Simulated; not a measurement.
# O6Ba2B2CaC, a composed functional: a self-consistent calculation at fixed positions

Program: an electronic-structure code (development build), plane waves with its own PAW datasets. The cell is a crystal's, with a point defect. It was generated, and needn't be a real material.

## Input

Lengths are in Å, energies in eV and positions fractional. Keys for the starting density, mixing and convergence are left out.

```yaml
crystal:
  lattice:
    - [-0.075423, 5.568436, -0.104818]
    - [5.032304, -2.851115, 0.052188]
    - [-1.657599, 2.917483, -5.861769]
  atoms:
    - { symbol: O, position: [0.274952, 0.376851, 0.821811] }
    - { symbol: O, position: [0.718768, 0.625225, 0.176307] }
    - { symbol: Ba, position: [0.211381, 0.737253, 0.316662] }
    - { symbol: Ba, position: [0.787649, 0.257328, 0.683354] }
    - { symbol: O, position: [0.297537, 0.759, 0.722584] }
    - { symbol: O, position: [0.264423, 0.240303, 0.27572] }
    - { symbol: O, position: [0.71304, 0.245178, 0.270431] }
    - { symbol: O, position: [0.731758, 0.765023, 0.719366] }
    - { symbol: B, position: [0.431708, 0.623359, 0.751159] }
    - { symbol: B, position: [0.559372, 0.364551, 0.248049] }
    - { symbol: Ca, position: [0.00078, 0.996378, 0.998583] }
    - { symbol: C, position: [0.440364, 0.385967, 0.500867] }
kpoints:
  mp_grid: { grid: [4, 4, 3], shift: [0.5, 0.0, 0.5] }
magnetization:
  spin_polarized: false
scf:
  occupations: { method: fermi_dirac, width: 0.0514 }
  lower_state_search: "off"
hamiltonian:
  pseudopotentials: { kind: paw }
  xc:
    exchange: { pbe: { weight: 1.0, kappa: 0.849, mu: 0.2428 } }
    correlation: { pbe: { weight: 1.0, beta: 0.0772 } }
basis:
  ecutwfc: 420
```

## Result

- Free energy: -17744.1982 eV per cell, -1478.6832 eV per atom (its zero depends on the PAW datasets)
- Energy extrapolated to zero smearing: -17744.1864 eV per cell
- Valence electrons: 76
- k-points at the start of the run: 24
- Spin: not polarised

Electrons near each atom are the smooth valence density's integral over a sphere (radii in Å: O 0.95, Ba 1.40, B 1.15, Ca 1.40, C 1.06). The spheres may overlap, only waves up to 11 Å⁻¹ are summed, and the values aren't ionic charges.

| Atom | Electrons |
|---|---|
| O 1 | 5.81 |
| O 2 | 5.75 |
| Ba 3 | 7.38 |
| Ba 4 | 7.37 |
| O 5 | 5.80 |
| O 6 | 5.84 |
| O 7 | 5.80 |
| O 8 | 5.82 |
| B 9 | 5.29 |
| B 10 | 5.43 |
| Ca 11 | 8.58 |
| C 12 | 3.91 |

Long-wave Fourier components of the smooth valence density, as its integral over the cell times exp(-iG·r), in electrons:

| h k l | d, Å | Re | Im |
|---|---|---|---|
| 0 0 1 | 5.806 | 0.26 | 0.13 |
| 0 1 0 | 4.811 | -4.99 | -1.81 |
| 1 -1 1 | 4.769 | -2.55 | 0.68 |
| 1 0 0 | 4.589 | -2.08 | -1.22 |
| 0 1 -1 | 4.316 | 12.6 | 1.38 |
| 1 0 1 | 4.275 | 9.44 | 1.03 |
| 1 -1 0 | 4.229 | 9.25 | -0.38 |
| 1 -1 2 | 3.309 | 6.15 | -1.65 |
| 0 1 1 | 3.296 | -2.51 | 1.91 |
| 1 0 -1 | 3.169 | 5.03 | 1.15 |
| 0 0 2 | 2.903 | -21.1 | -0.69 |
| 1 -2 1 | 2.891 | 8.52 | -2.19 |
| 1 0 2 | 2.871 | 20.4 | -0.33 |
| 0 1 -2 | 2.846 | 2.53 | -0.97 |

This state isn't known to be the ground state.
